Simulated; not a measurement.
# Tm2Tl2, r2SCAN: a self-consistent calculation at fixed positions

Program: an electronic-structure code (development build), plane waves with its own PAW datasets. The cell matches entry 1527556 of the Crystallography Open Database, at 1.035 times its volume per atom.

## Input

Lengths are in Å, energies in eV and positions fractional. Keys for the starting density, mixing and convergence are left out.

```yaml
crystal:
  lattice:
    - [3.75406689, 3.75406689, 0.0]
    - [3.75406689, -3.75406689, 0.0]
    - [0.0, 0.0, 3.75406689]
  atoms:
    - { symbol: Tm, position: [0.0, 0.5, 0.5], spin: 2.0 }
    - { symbol: Tm, position: [0.5, 0.0, 0.5], spin: -2.0 }
    - { symbol: Tl, position: [0.0, 0.0, 0.0] }
    - { symbol: Tl, position: [0.5, 0.5, 0.0] }
kpoints:
  mp_grid: { grid: [4, 4, 5], shift: [0.0, 0.0, 0.5] }
magnetization:
  spin_polarized: true
scf:
  occupations: { method: fermi_dirac }
hamiltonian:
  pseudopotentials: { kind: paw }
  xc: r2scan
basis:
  ecutwfc: 500
```

## Result

- Free energy: -48765.0349 eV per cell, -12191.2587 eV per atom (its zero depends on the PAW datasets)
- Energy extrapolated to zero smearing: -48764.9590 eV per cell
- Valence electrons: 72
- k-points at the start of the run: 42 (the crystal's symmetry wasn't imposed)
- Spin: collinear
- Total spin moment of the cell: about 0.0 μB

Electrons near each atom are the smooth valence density's integral over a sphere (radii in Å: Tm 1.40, Tl 1.40). The spheres may overlap, only waves up to 11 Å⁻¹ are summed, and the values aren't ionic charges. The spin moments are the program's own, from other spheres that don't overlap.

| Atom | Electrons | Spin moment, μB |
|---|---|---|
| Tm 1 | 20.80 | 1.44 |
| Tm 2 | 20.80 | -1.44 |
| Tl 3 | 11.45 | 0.00 |
| Tl 4 | 11.45 | 0.00 |

Long-wave Fourier components of the smooth valence density, as its integral over the cell times exp(-iG·r), in electrons:

| h k l | d, Å | Re | Im |
|---|---|---|---|
| 0 0 1 | 3.754 | -18.0 | 0.00 |
| 1 1 0 | 3.754 | -18.0 | 0.00 |
| 1 -1 0 | 3.754 | -18.0 | 0.00 |
| 0 2 0 | 2.655 | 41.1 | 0.00 |
| 1 1 1 | 2.655 | 41.0 | 0.00 |
| 1 1 -1 | 2.655 | 41.1 | 0.00 |
| 1 -1 1 | 2.655 | 41.1 | 0.00 |
| 1 -1 -1 | 2.655 | 41.0 | 0.00 |
| 2 0 0 | 2.655 | 41.0 | 0.00 |
| 0 2 1 | 2.167 | -16.6 | 0.00 |
| 0 2 -1 | 2.167 | -16.6 | 0.00 |
| 2 0 1 | 2.167 | -16.6 | 0.00 |
| 2 0 -1 | 2.167 | -16.6 | 0.00 |
| 0 0 2 | 1.877 | 28.5 | 0.00 |

This state isn't known to be the ground state. An open f shell has many self-consistent states, and a run often ends in a higher one.
